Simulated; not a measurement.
# ReO6MgSr2, r2SCAN: a self-consistent calculation at fixed positions

Program: an electronic-structure code (development build), plane waves with its own PAW datasets. The cell is strained, with displaced atoms. It was generated, and needn't be a real material.

## Input

Lengths are in Å, energies in eV and positions fractional. Keys for the starting density, mixing and convergence are left out.

```yaml
crystal:
  lattice:
    - [0.000664, 5.499101, 0.00658]
    - [5.461304, 0.000664, 0.002606]
    - [2.729131, 2.745203, -3.869039]
  atoms:
    - { symbol: Re, position: [0.991582, 0.970035, 0.998756] }
    - { symbol: O, position: [0.233213, 0.238239, 0.003462] }
    - { symbol: O, position: [0.274813, 0.782079, 0.980333] }
    - { symbol: O, position: [0.740384, 0.76552, 0.99307] }
    - { symbol: O, position: [0.741394, 0.257932, 0.976652] }
    - { symbol: Mg, position: [0.51747, 0.505921, 0.979534] }
    - { symbol: O, position: [0.220059, 0.267404, 0.506035] }
    - { symbol: O, position: [0.724631, 0.749723, 0.543336] }
    - { symbol: Sr, position: [0.735622, 0.279852, 0.491689] }
    - { symbol: Sr, position: [0.262156, 0.748022, 0.505725] }
kpoints:
  mp_grid: { grid: [4, 4, 5], shift: [0.5, 0.0, 0.5] }
magnetization:
  spin_polarized: true
  magnetic_field: 2.03
scf:
  occupations: { method: fermi_dirac }
hamiltonian:
  pseudopotentials: { kind: paw }
  xc: r2scan
basis:
  ecutwfc: 500
```

## Result

- Free energy: -23338.0331 eV per cell, -2333.8033 eV per atom (its zero depends on the PAW datasets)
- Energy extrapolated to zero smearing: -23338.0046 eV per cell
- Valence electrons: 81
- k-points at the start of the run: 40
- Spin: collinear
- Total spin moment of the cell: about 1.0 μB

Electrons near each atom are the smooth valence density's integral over a sphere (radii in Å: Re 1.40, O 0.95, Mg 1.40, Sr 1.40). The spheres may overlap, only waves up to 11 Å⁻¹ are summed, and the values aren't ionic charges. The spin moments are the program's own, from other spheres that don't overlap.

| Atom | Electrons | Spin moment, μB |
|---|---|---|
| Re 1 | 14.57 | 0.37 |
| O 2 | 5.75 | 0.00 |
| O 3 | 5.81 | 0.06 |
| O 4 | 5.87 | 0.02 |
| O 5 | 5.78 | 0.01 |
| Mg 6 | 11.17 | 0.00 |
| O 7 | 5.77 | 0.06 |
| O 8 | 5.79 | 0.03 |
| Sr 9 | 8.08 | 0.01 |
| Sr 10 | 8.07 | 0.00 |

Long-wave Fourier components of the smooth valence density, as its integral over the cell times exp(-iG·r), in electrons:

| h k l | d, Å | Re | Im |
|---|---|---|---|
| 1 0 0 | 4.489 | 0.79 | 1.63 |
| 1 0 1 | 4.479 | 1.50 | 0.33 |
| 0 1 0 | 4.466 | 2.18 | 2.20 |
| 0 1 1 | 4.462 | 3.99 | 1.18 |
| 1 1 1 | 3.876 | 15.8 | 1.58 |
| 1 -1 0 | 3.874 | 15.9 | -0.54 |
| 0 0 1 | 3.874 | 16.0 | 4.09 |
| 2 0 1 | 2.749 | 13.8 | 0.20 |
| 1 1 0 | 2.743 | 13.4 | -3.05 |
| 1 -1 -1 | 2.741 | 14.1 | -3.73 |
| 1 -1 1 | 2.738 | 13.7 | -1.22 |
| 1 1 2 | 2.736 | 13.6 | 3.70 |
| 0 2 1 | 2.731 | 12.9 | 0.63 |
| 2 1 1 | 2.343 | -2.14 | 2.79 |

This state isn't known to be the ground state.
